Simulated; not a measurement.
# Lu2Si2Au2Bi2Te2S, PBE: a self-consistent calculation at fixed positions

Program: an electronic-structure code (development build), plane waves with its own PAW datasets. The cell is a stack of two films. It was generated, and needn't be a real material.

## Input

Lengths are in Å, energies in eV and positions fractional. Keys for the starting density, mixing and convergence are left out.

```yaml
crystal:
  lattice:
    - [4.298872, 0.002429, 0.004166]
    - [2.151539, 3.720373, 0.006182]
    - [0.017376, 0.019743, 17.964636]
  atoms:
    - { symbol: Lu, position: [0.486629, 0.427661, 0.234804] }
    - { symbol: Lu, position: [0.508347, 0.4184, 0.041734] }
    - { symbol: Si, position: [0.83937, 0.739609, 0.355521] }
    - { symbol: Si, position: [0.843742, 0.740325, 0.120327] }
    - { symbol: Au, position: [0.161181, 0.083045, 0.330113] }
    - { symbol: Au, position: [0.186732, 0.065824, 0.150696] }
    - { symbol: Bi, position: [0.860462, 0.374281, 0.800724] }
    - { symbol: Bi, position: [0.51814, 0.033539, 0.601784] }
    - { symbol: Te, position: [0.52551, 0.04112, 0.910489] }
    - { symbol: Te, position: [0.856299, 0.352345, 0.497839] }
    - { symbol: S, position: [0.187862, 0.689138, 0.700619] }
kpoints:
  mp_grid: { grid: [5, 5, 1], shift: [0.0, 0.0, 0.0] }
magnetization:
  spin_polarized: false
scf:
  occupations: { method: fermi_dirac }
  lower_state_search: "off"
hamiltonian:
  pseudopotentials: { kind: paw }
  xc: pbe
basis:
  ecutwfc: 420
```

## Result

- Free energy: -96694.0270 eV per cell, -8790.3661 eV per atom (its zero depends on the PAW datasets)
- Energy extrapolated to zero smearing: -96693.9382 eV per cell
- Valence electrons: 164
- k-points at the start of the run: 13
- Spin: not polarised

Electrons near each atom are the smooth valence density's integral over a sphere (radii in Å: Lu 1.40, Si 1.40, Au 1.40, Bi 1.40, Te 1.40, S 1.32). The spheres may overlap, only waves up to 11 Å⁻¹ are summed, and the values aren't ionic charges.

| Atom | Electrons |
|---|---|
| Lu 1 | 22.86 |
| Lu 2 | 22.87 |
| Si 3 | 3.22 |
| Si 4 | 3.54 |
| Au 5 | 18.00 |
| Au 6 | 18.11 |
| Bi 7 | 12.61 |
| Bi 8 | 12.66 |
| Te 9 | 14.13 |
| Te 10 | 14.00 |
| S 11 | 5.13 |

Long-wave Fourier components of the smooth valence density, as its integral over the cell times exp(-iG·r), in electrons:

| h k l | d, Å | Re | Im |
|---|---|---|---|
| 0 0 1 | 17.965 | 17.1 | -31.8 |
| 0 0 2 | 8.982 | -8.87 | -12.6 |
| 0 0 3 | 5.988 | -6.31 | 12.8 |
| 0 0 4 | 4.491 | 6.48 | -18.3 |
| 1 1 0 | 3.724 | 17.9 | -17.5 |
| 1 0 0 | 3.720 | -29.8 | -6.47 |
| 0 1 0 | 3.719 | -4.17 | -43.8 |
| 1 1 1 | 3.648 | 5.19 | -10.1 |
| 1 1 -1 | 3.644 | 20.3 | 42.2 |
| 0 1 1 | 3.643 | -22.3 | 0.14 |
| 1 0 1 | 3.643 | -51.9 | 1.98 |
| 1 0 -1 | 3.643 | -2.38 | -12.8 |
| 0 1 -1 | 3.640 | 3.18 | -9.32 |
| 0 0 5 | 3.593 | -1.14 | -6.05 |

This state isn't known to be the ground state.
